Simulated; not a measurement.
# Br8HgCd3, r2SCAN: a self-consistent calculation at fixed positions

Program: an electronic-structure code (development build), plane waves with its own PAW datasets. The cell is a crystal's, with a point defect. It was generated, and needn't be a real material.

## Input

Lengths are in Å, energies in eV and positions fractional. Keys for the starting density, mixing and convergence are left out.

```yaml
crystal:
  lattice:
    - [6.151733, 3.182975, 0.139152]
    - [-2.253038, 3.533646, -0.067869]
    - [0.326273, -0.058649, 12.311902]
  atoms:
    - { symbol: Br, position: [0.140305, 0.535464, 0.98642] }
    - { symbol: Br, position: [0.677776, 0.037505, 0.013487] }
    - { symbol: Br, position: [0.377437, 0.949325, 0.506271] }
    - { symbol: Br, position: [0.817579, 0.467892, 0.4994] }
    - { symbol: Hg, position: [0.109723, 0.540082, 0.388557] }
    - { symbol: Cd, position: [0.724174, 0.96709, 0.373123] }
    - { symbol: Cd, position: [0.368991, 0.958843, 0.874874] }
    - { symbol: Cd, position: [0.802993, 0.491684, 0.857247] }
    - { symbol: Br, position: [0.964615, 0.934525, 0.249459] }
    - { symbol: Br, position: [0.49849, 0.515544, 0.24775] }
    - { symbol: Br, position: [0.019695, 0.964881, 0.74208] }
    - { symbol: Br, position: [0.517546, 0.466274, 0.742634] }
kpoints:
  mp_grid: { grid: [3, 4, 2], shift: [0.5, 0.0, 0.0] }
magnetization:
  spin_polarized: false
scf:
  occupations: { method: cold, width: 0.1912 }
  lower_state_search: "off"
hamiltonian:
  pseudopotentials: { kind: paw }
  xc: r2scan
basis:
  ecutwfc: 500
```

## Result

- Free energy: -60983.5660 eV per cell, -5081.9638 eV per atom (its zero depends on the PAW datasets)
- Energy extrapolated to zero smearing: -60983.5660 eV per cell
- Valence electrons: 136
- k-points at the start of the run: 14
- Spin: not polarised

Electrons near each atom are the smooth valence density's integral over a sphere (radii in Å: Br 1.40, Hg 1.40, Cd 1.40). The spheres may overlap, only waves up to 11 Å⁻¹ are summed, and the values aren't ionic charges.

| Atom | Electrons |
|---|---|
| Br 1 | 6.08 |
| Br 2 | 6.05 |
| Br 3 | 6.05 |
| Br 4 | 6.23 |
| Hg 5 | 18.50 |
| Cd 6 | 18.87 |
| Cd 7 | 18.50 |
| Cd 8 | 18.58 |
| Br 9 | 6.32 |
| Br 10 | 6.04 |
| Br 11 | 6.08 |
| Br 12 | 6.15 |

Long-wave Fourier components of the smooth valence density, as its integral over the cell times exp(-iG·r), in electrons:

| h k l | d, Å | Re | Im |
|---|---|---|---|
| 0 0 1 | 12.300 | -3.04 | 2.73 |
| 1 0 0 | 6.894 | 3.62 | 13.4 |
| 0 0 2 | 6.150 | -1.56 | 68.4 |
| 1 0 1 | 6.115 | -6.66 | -12.8 |
| 1 0 -1 | 5.918 | -14.0 | 6.98 |
| 1 0 2 | 4.680 | -7.81 | -0.10 |
| 1 0 -2 | 4.504 | 8.84 | -9.66 |
| 0 1 0 | 4.172 | -0.29 | 13.1 |
| 0 0 3 | 4.100 | -5.29 | -5.27 |
| 0 1 -1 | 3.989 | -3.01 | -0.16 |
| 0 1 1 | 3.914 | 5.61 | -6.44 |
| 1 -1 0 | 3.719 | -27.0 | -3.19 |
| 1 -1 1 | 3.608 | 30.1 | -25.2 |
| 1 0 3 | 3.585 | 13.6 | -11.2 |

This state isn't known to be the ground state.
